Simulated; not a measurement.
# Mo2Te2Co2, PBE: a self-consistent calculation at fixed positions

Program: an electronic-structure code (development build), plane waves with its own PAW datasets. The cell is strained, with displaced atoms. It was generated, and needn't be a real material.

## Input

Lengths are in Å, energies in eV and positions fractional. Keys for the starting density, mixing and convergence are left out.

```yaml
crystal:
  lattice:
    - [5.260284, 0.030795, -0.034077]
    - [0.029672, 5.076321, -0.034775]
    - [-0.057475, -0.060872, 8.986406]
  atoms:
    - { symbol: Mo, position: [0.94598, 0.019297, 0.531345] }
    - { symbol: Mo, position: [0.578564, 0.451453, 0.435756] }
    - { symbol: Te, position: [0.030041, 0.985683, 0.020657] }
    - { symbol: Te, position: [0.500347, 0.557984, 0.983808] }
    - { symbol: Co, position: [0.024936, 0.512419, 0.281885] }
    - { symbol: Co, position: [0.535731, 0.982387, 0.710052] }
kpoints:
  mp_grid: { grid: [4, 4, 2], shift: [0.5, 0.0, 0.0] }
magnetization:
  spin_polarized: false
scf:
  occupations: { method: fermi_dirac }
  lower_state_search: "off"
hamiltonian:
  pseudopotentials: { kind: paw }
  xc: pbe
basis:
  ecutwfc: 420
```

## Result

- Free energy: -34108.3447 eV per cell, -5684.7241 eV per atom (its zero depends on the PAW datasets)
- Energy extrapolated to zero smearing: -34108.0778 eV per cell
- Valence electrons: 94
- k-points at the start of the run: 16
- Spin: not polarised

Electrons near each atom are the smooth valence density's integral over a sphere (radii in Å: Mo 1.40, Te 1.40, Co 1.39). The spheres may overlap, only waves up to 11 Å⁻¹ are summed, and the values aren't ionic charges.

| Atom | Electrons |
|---|---|
| Mo 1 | 11.99 |
| Mo 2 | 11.98 |
| Te 3 | 13.79 |
| Te 4 | 13.81 |
| Co 5 | 15.87 |
| Co 6 | 15.85 |

Long-wave Fourier components of the smooth valence density, as its integral over the cell times exp(-iG·r), in electrons:

| h k l | d, Å | Re | Im |
|---|---|---|---|
| 0 0 1 | 8.985 | -2.33 | -3.15 |
| 1 0 0 | 5.260 | 0.69 | 7.81 |
| 0 1 0 | 5.076 | 1.16 | 3.91 |
| 1 0 -1 | 4.565 | 3.66 | 14.6 |
| 1 0 1 | 4.514 | -5.22 | -36.0 |
| 0 0 2 | 4.493 | 14.3 | 1.53 |
| 0 1 -1 | 4.445 | 0.73 | -22.4 |
| 0 1 1 | 4.394 | -2.69 | 40.0 |
| 1 1 0 | 3.674 | 11.7 | 0.07 |
| 1 -1 0 | 3.631 | 8.21 | 4.04 |
| 1 0 -2 | 3.438 | 1.24 | 4.61 |
| 1 1 -1 | 3.423 | 9.15 | -3.96 |
| 1 0 2 | 3.395 | 1.08 | 1.44 |
| 0 1 -2 | 3.387 | 2.05 | 24.8 |

This state isn't known to be the ground state.
